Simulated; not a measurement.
# Zr2Ti2As2, HSE06: a self-consistent calculation at fixed positions

Program: an electronic-structure code (development build), plane waves with its own PAW datasets. The cell matches entry 4000091 of the Crystallography Open Database, at 1.019 times its volume per atom.

## Input

Lengths are in Å, energies in eV and positions fractional. Keys for the starting density, mixing and convergence are left out.

```yaml
crystal:
  lattice:
    - [0.0, 3.817061, 0.0]
    - [3.817061, 0.0, 0.0]
    - [1.90853, 1.90853, -7.44834]
  atoms:
    - { symbol: Zr, position: [0.32097, 0.32097, 0.35806], spin: 0.0 }
    - { symbol: Zr, position: [0.67903, 0.67903, 0.64194], spin: 0.0 }
    - { symbol: Ti, position: [0.5, 0.0, 0.0], spin: 1.0 }
    - { symbol: Ti, position: [0.0, 0.5, 0.0], spin: 1.0 }
    - { symbol: As, position: [0.13029, 0.13029, 0.73942], spin: 0.0 }
    - { symbol: As, position: [0.86971, 0.86971, 0.26058], spin: 0.0 }
kpoints:
  mp_grid: { grid: [5, 5, 3], shift: [0, 0, 0] }
magnetization:
  spin_polarized: true
scf:
  occupations: { method: fermi_dirac }
hamiltonian:
  pseudopotentials: { kind: paw }
  xc: hse06
basis:
  ecutwfc: 420
```

## Result

- Free energy: -23091.4476 eV per cell, -3848.5746 eV per atom (its zero depends on the PAW datasets)
- Energy extrapolated to zero smearing: -23091.4211 eV per cell
- Valence electrons: 78
- k-points at the start of the run: 24
- Spin: collinear
- Total spin moment of the cell: about 0.0 μB

Electrons near each atom are the smooth valence density's integral over a sphere (radii in Å: Zr 1.40, Ti 1.40, As 1.40). The spheres may overlap, only waves up to 11 Å⁻¹ are summed, and the values aren't ionic charges. The spin moments are the program's own, from other spheres that don't overlap.

| Atom | Electrons | Spin moment, μB |
|---|---|---|
| Zr 1 | 9.98 | 0.00 |
| Zr 2 | 9.98 | 0.00 |
| Ti 3 | 11.03 | 0.50 |
| Ti 4 | 11.03 | -0.50 |
| As 5 | 14.44 | 0.00 |
| As 6 | 14.44 | 0.00 |

Long-wave Fourier components of the smooth valence density, as its integral over the cell times exp(-iG·r), in electrons:

| h k l | d, Å | Re | Im |
|---|---|---|---|
| 0 0 1 | 7.448 | 6.83 | 0.00 |
| 0 0 2 | 3.724 | -8.58 | 0.00 |
| 0 1 1 | 3.698 | 9.09 | 0.00 |
| 1 0 1 | 3.698 | 9.09 | 0.00 |
| 0 1 0 | 3.698 | 9.09 | 0.00 |
| 1 0 0 | 3.698 | 9.09 | 0.00 |
| 0 1 2 | 3.026 | -4.24 | 0.00 |
| 0 1 -1 | 3.026 | -4.24 | 0.00 |
| 1 0 2 | 3.026 | -4.24 | 0.00 |
| 1 0 -1 | 3.026 | -4.24 | 0.00 |
| 1 1 1 | 2.699 | 15.8 | 0.00 |
| 1 -1 0 | 2.699 | 15.8 | 0.00 |
| 1 1 2 | 2.538 | -19.5 | 0.00 |
| 1 1 0 | 2.538 | -19.5 | 0.00 |

This state isn't known to be the ground state.
